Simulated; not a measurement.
# Ca4Sb4In4, a composed functional: a self-consistent calculation at fixed positions

Program: an electronic-structure code (development build), plane waves with its own PAW datasets. The cell is a known structure type with other elements put in, at an estimated volume, with no exact symmetry. It was generated, and needn't be a real material.

## Input

Lengths are in Å, energies in eV and positions fractional. Keys for the starting density, mixing and convergence are left out.

```yaml
crystal:
  lattice:
    - [7.97003551, -0.01244949, 0.00568845]
    - [-0.00741317, 4.76847847, 0.00488752]
    - [0.00619478, 0.00893814, 8.62466113]
  atoms:
    - { symbol: Ca, position: [0.024013, 0.285569, 0.685645] }
    - { symbol: Ca, position: [0.468396, 0.734281, 0.233153] }
    - { symbol: Ca, position: [0.524199, 0.26491, 0.775205] }
    - { symbol: Ca, position: [0.954779, 0.700747, 0.292754] }
    - { symbol: Sb, position: [0.249495, 0.262254, 0.391008] }
    - { symbol: Sb, position: [0.216911, 0.765612, 0.90136] }
    - { symbol: Sb, position: [0.785938, 0.23316, 0.113253] }
    - { symbol: Sb, position: [0.722853, 0.746578, 0.600119] }
    - { symbol: In, position: [0.133551, 0.248287, 0.069064] }
    - { symbol: In, position: [0.352475, 0.70514, 0.586831] }
    - { symbol: In, position: [0.636198, 0.295126, 0.444536] }
    - { symbol: In, position: [0.847857, 0.836981, 0.987394] }
kpoints:
  mp_grid: { grid: [3, 4, 2], shift: [0.0, 0.0, 0.0] }
magnetization:
  spin_polarized: false
scf:
  occupations: { method: fermi_dirac }
  lower_state_search: "off"
hamiltonian:
  pseudopotentials: { kind: paw }
  xc: { exchange: r2scan, correlation: pbe }
basis:
  ecutwfc: 500
```

## Result

- Free energy: -55728.9886 eV per cell, -4644.0824 eV per atom (its zero depends on the PAW datasets)
- Energy extrapolated to zero smearing: -55728.8799 eV per cell
- Valence electrons: 152
- k-points at the start of the run: 14
- Spin: not polarised

Electrons near each atom are the smooth valence density's integral over a sphere (radii in Å: Ca 1.40, Sb 1.40, In 1.40). The spheres may overlap, only waves up to 11 Å⁻¹ are summed, and the values aren't ionic charges.

| Atom | Electrons |
|---|---|
| Ca 1 | 8.37 |
| Ca 2 | 8.39 |
| Ca 3 | 8.43 |
| Ca 4 | 8.51 |
| Sb 5 | 13.22 |
| Sb 6 | 13.18 |
| Sb 7 | 13.50 |
| Sb 8 | 13.24 |
| In 9 | 11.59 |
| In 10 | 11.58 |
| In 11 | 11.63 |
| In 12 | 11.86 |

Long-wave Fourier components of the smooth valence density, as its integral over the cell times exp(-iG·r), in electrons:

| h k l | d, Å | Re | Im |
|---|---|---|---|
| 0 0 1 | 8.625 | -2.48 | -4.06 |
| 1 0 0 | 7.970 | 3.33 | 0.83 |
| 1 0 1 | 5.858 | 27.8 | -5.26 |
| 1 0 -1 | 5.849 | 20.5 | 5.52 |
| 0 1 0 | 4.769 | -4.49 | -1.56 |
| 0 0 2 | 4.312 | 14.0 | -9.16 |
| 0 1 1 | 4.177 | 0.05 | 1.98 |
| 0 1 -1 | 4.170 | 26.9 | 0.25 |
| 1 -1 0 | 4.098 | 4.96 | 7.90 |
| 1 1 0 | 4.086 | 4.02 | 0.94 |
| 2 0 0 | 3.985 | -24.0 | -1.82 |
| 1 0 2 | 3.795 | 26.0 | 0.05 |
| 1 0 -2 | 3.791 | -15.8 | 6.93 |
| 1 -1 -1 | 3.703 | -8.37 | 5.67 |

This state isn't known to be the ground state.
